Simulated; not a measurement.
# Sr4N2Br2, PBE: a self-consistent calculation at fixed positions

Program: an electronic-structure code (development build), plane waves with its own PAW datasets. The cell is a slab in vacuum. It was generated, and needn't be a real material.

## Input

Lengths are in Å, energies in eV and positions fractional. Keys for the starting density, mixing and convergence are left out.

```yaml
crystal:
  lattice:
    - [7.363673, 0.0, 0.0]
    - [-0.997462, -3.725308, 0.0]
    - [0.0, 0.0, 14.489731]
  atoms:
    - { symbol: Sr, position: [0.642447, 0.340794, 0.082693] }
    - { symbol: Sr, position: [0.566289, 0.792147, 0.292362] }
    - { symbol: Sr, position: [0.253207, 0.150908, 0.201201] }
    - { symbol: Sr, position: [0.156581, 0.512051, 0.418835] }
    - { symbol: "N", position: [0.435748, 0.760981, 0.135141] }
    - { symbol: "N", position: [0.352727, 0.147976, 0.356999] }
    - { symbol: Br, position: [0.973682, 0.0421, 0.016113] }
    - { symbol: Br, position: [0.913603, 0.453196, 0.251558] }
kpoints:
  mp_grid: { grid: [3, 5, 1], shift: [0.0, 0.0, 0.0] }
magnetization:
  spin_polarized: false
scf:
  occupations: { method: fermi_dirac }
  lower_state_search: "off"
hamiltonian:
  pseudopotentials: { kind: paw }
  xc: pbe
basis:
  ecutwfc: 420
```

## Result

- Free energy: -20518.1865 eV per cell, -2564.7733 eV per atom (its zero depends on the PAW datasets)
- Energy extrapolated to zero smearing: -20518.1507 eV per cell
- Valence electrons: 64
- k-points at the start of the run: 8
- Spin: not polarised

Electrons near each atom are the smooth valence density's integral over a sphere (radii in Å: Sr 1.40, N 1.02, Br 1.40). The spheres may overlap, only waves up to 11 Å⁻¹ are summed, and the values aren't ionic charges.

| Atom | Electrons |
|---|---|
| Sr 1 | 8.10 |
| Sr 2 | 8.20 |
| Sr 3 | 8.26 |
| Sr 4 | 8.12 |
| N 5 | 4.70 |
| N 6 | 4.68 |
| Br 7 | 6.07 |
| Br 8 | 6.17 |

Long-wave Fourier components of the smooth valence density, as its integral over the cell times exp(-iG·r), in electrons:

| h k l | d, Å | Re | Im |
|---|---|---|---|
| 0 0 1 | 14.490 | 7.41 | -42.9 |
| 0 0 2 | 7.245 | -7.34 | -1.78 |
| 1 0 0 | 7.113 | -4.82 | -7.33 |
| 1 0 1 | 6.385 | -7.65 | 17.9 |
| 1 0 -1 | 6.385 | 4.76 | 2.19 |
| 1 0 2 | 5.076 | 13.9 | 7.06 |
| 1 0 -2 | 5.076 | 1.06 | -2.34 |
| 0 0 3 | 4.830 | 4.65 | -6.11 |
| 1 0 3 | 3.996 | -1.54 | 8.21 |
| 1 0 -3 | 3.996 | 4.10 | 3.73 |
| 0 1 0 | 3.725 | -1.00 | -4.88 |
| 1 -1 0 | 3.719 | -0.80 | 1.73 |
| 0 0 4 | 3.622 | -1.01 | -2.01 |
| 0 1 1 | 3.608 | 3.27 | -2.58 |

This state isn't known to be the ground state.
